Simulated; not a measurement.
# Se4Tl2Ge2, a composed functional: a self-consistent calculation at fixed positions

Program: an electronic-structure code (development build), plane waves with its own PAW datasets. The cell is a known structure type with other elements put in, at an estimated volume. It was generated, and needn't be a real material.

## Input

Lengths are in Å, energies in eV and positions fractional. Keys for the starting density, mixing and convergence are left out.

```yaml
crystal:
  lattice:
    - [3.823072, 0.0, 0.0]
    - [-1.911536, 3.310881, 0.0]
    - [0.0, 0.0, 14.853086]
  atoms:
    - { symbol: Se, position: [0.3333, 0.6667, 0.595] }
    - { symbol: Se, position: [0.6666, 0.3333, 0.095] }
    - { symbol: Se, position: [0.3333, 0.6667, 0.905] }
    - { symbol: Se, position: [0.6667, 0.3334, 0.405] }
    - { symbol: Tl, position: [0.3333, 0.6667, 0.25] }
    - { symbol: Tl, position: [0.6666, 0.3333, 0.75] }
    - { symbol: Ge, position: [0.0, 0.0, 0.0] }
    - { symbol: Ge, position: [0.0, 0.0, 0.5] }
kpoints:
  mp_grid: { grid: [3, 3, 1], shift: [0, 0, 0] }
magnetization:
  spin_polarized: false
scf:
  occupations: { method: fermi_dirac, width: 0.0377 }
hamiltonian:
  pseudopotentials: { kind: paw }
  xc: { preset: r2scan0, exx: 0.206 }
basis:
  ecutwfc: 500
```

## Result

The hybrid ran on the mesh above. Its free energy and density were then corrected to a 5×5×2 mesh, by adding the change that an r2SCAN run showed between the two meshes.

- Free energy: -53428.6371 eV per cell, -6678.5796 eV per atom (its zero depends on the PAW datasets)
- Valence electrons: 118
- k-points at the start of the run: 5
- Spin: not polarised

Electrons near each atom are the smooth valence density's integral over a sphere (radii in Å: Se 1.40, Tl 1.40, Ge 1.40). The spheres may overlap, only waves up to 11 Å⁻¹ are summed, and the values aren't ionic charges.

| Atom | Electrons |
|---|---|
| Se 1 | 15.11 |
| Se 2 | 15.11 |
| Se 3 | 15.11 |
| Se 4 | 15.11 |
| Tl 5 | 11.21 |
| Tl 6 | 11.21 |
| Ge 7 | 12.84 |
| Ge 8 | 12.84 |

Long-wave Fourier components of the smooth valence density, as its integral over the cell times exp(-iG·r), in electrons:

| h k l | d, Å | Re | Im |
|---|---|---|---|
| 0 0 2 | 7.426 | 24.8 | 0.00 |
| 0 0 4 | 3.713 | 2.17 | 0.00 |
| 0 1 0 | 3.311 | -10.6 | 0.00 |
| 1 0 0 | 3.311 | -10.6 | -0.01 |
| 1 -1 0 | 3.311 | -10.6 | -0.01 |
| 0 1 1 | 3.232 | -9.30 | 0.00 |
| 0 1 -1 | 3.232 | 9.30 | -0.01 |
| 1 0 1 | 3.232 | 9.29 | 0.00 |
| 1 0 -1 | 3.232 | -9.30 | 0.00 |
| 1 -1 1 | 3.232 | -9.29 | 0.00 |
| 1 -1 -1 | 3.232 | 9.29 | 0.00 |
| 0 1 2 | 3.024 | 18.2 | 0.00 |
| 0 1 -2 | 3.024 | 18.2 | 0.01 |
| 1 0 2 | 3.024 | 18.2 | 0.01 |

This state isn't known to be the ground state.
